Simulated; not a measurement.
# Ga, PBE: a self-consistent calculation at fixed positions

Program: an electronic-structure code (development build), plane waves with its own PAW datasets. The system is an isolated atom, molecule or cluster in a periodic box.

## Input

Lengths are in Å, energies in eV and positions fractional. Keys for the starting density, mixing and convergence are left out.

```yaml
crystal:
  lattice:
    - [5.643042, 0.0, 0.0]
    - [0.0, 8.289937, 0.0]
    - [0.0, 0.0, 7.425778]
  atoms:
    - { symbol: Ga, position: [0.973574, 0.61569, 0.819532] }
kpoints:
  mp_grid: { grid: [1, 1, 1], shift: [0.0, 0.0, 0.0] }
magnetization:
  spin_polarized: false
scf:
  occupations: { method: fermi_dirac }
  lower_state_search: "off"
hamiltonian:
  pseudopotentials: { kind: paw }
  xc: pbe
basis:
  ecutwfc: 420
```

## Result

- Free energy: -3780.4180 eV per cell, -3780.4180 eV per atom (its zero depends on the PAW datasets)
- Energy extrapolated to zero smearing: -3780.3048 eV per cell
- Valence electrons: 13
- k-points at the start of the run: 1
- Spin: not polarised

Electrons near each atom are the smooth valence density's integral over a sphere (radii in Å: Ga 1.40). The spheres may overlap, only waves up to 11 Å⁻¹ are summed, and the values aren't ionic charges.

| Atom | Electrons |
|---|---|
| Ga 1 | 11.48 |

Long-wave Fourier components of the smooth valence density, as its integral over the cell times exp(-iG·r), in electrons:

| h k l | d, Å | Re | Im |
|---|---|---|---|
| 0 1 0 | 8.290 | -9.02 | 8.03 |
| 0 0 1 | 7.426 | 5.06 | 10.8 |
| 1 0 0 | 5.643 | 11.3 | 1.90 |
| 0 1 1 | 5.531 | -10.3 | -4.45 |
| 0 1 -1 | 5.531 | 3.22 | 10.8 |
| 1 1 0 | 4.665 | -9.20 | 5.78 |
| 1 -1 0 | 4.665 | -6.81 | -8.46 |
| 1 0 1 | 4.493 | 2.88 | 10.4 |
| 1 0 -1 | 4.493 | 6.10 | -8.86 |
| 0 2 0 | 4.145 | 1.19 | -10.2 |
| 1 1 1 | 3.950 | -8.62 | -5.56 |
| 1 1 -1 | 3.950 | 1.27 | 10.2 |
| 1 -1 1 | 3.950 | 4.52 | -9.21 |
| 1 -1 -1 | 3.950 | -9.96 | 2.45 |

This state isn't known to be the ground state.
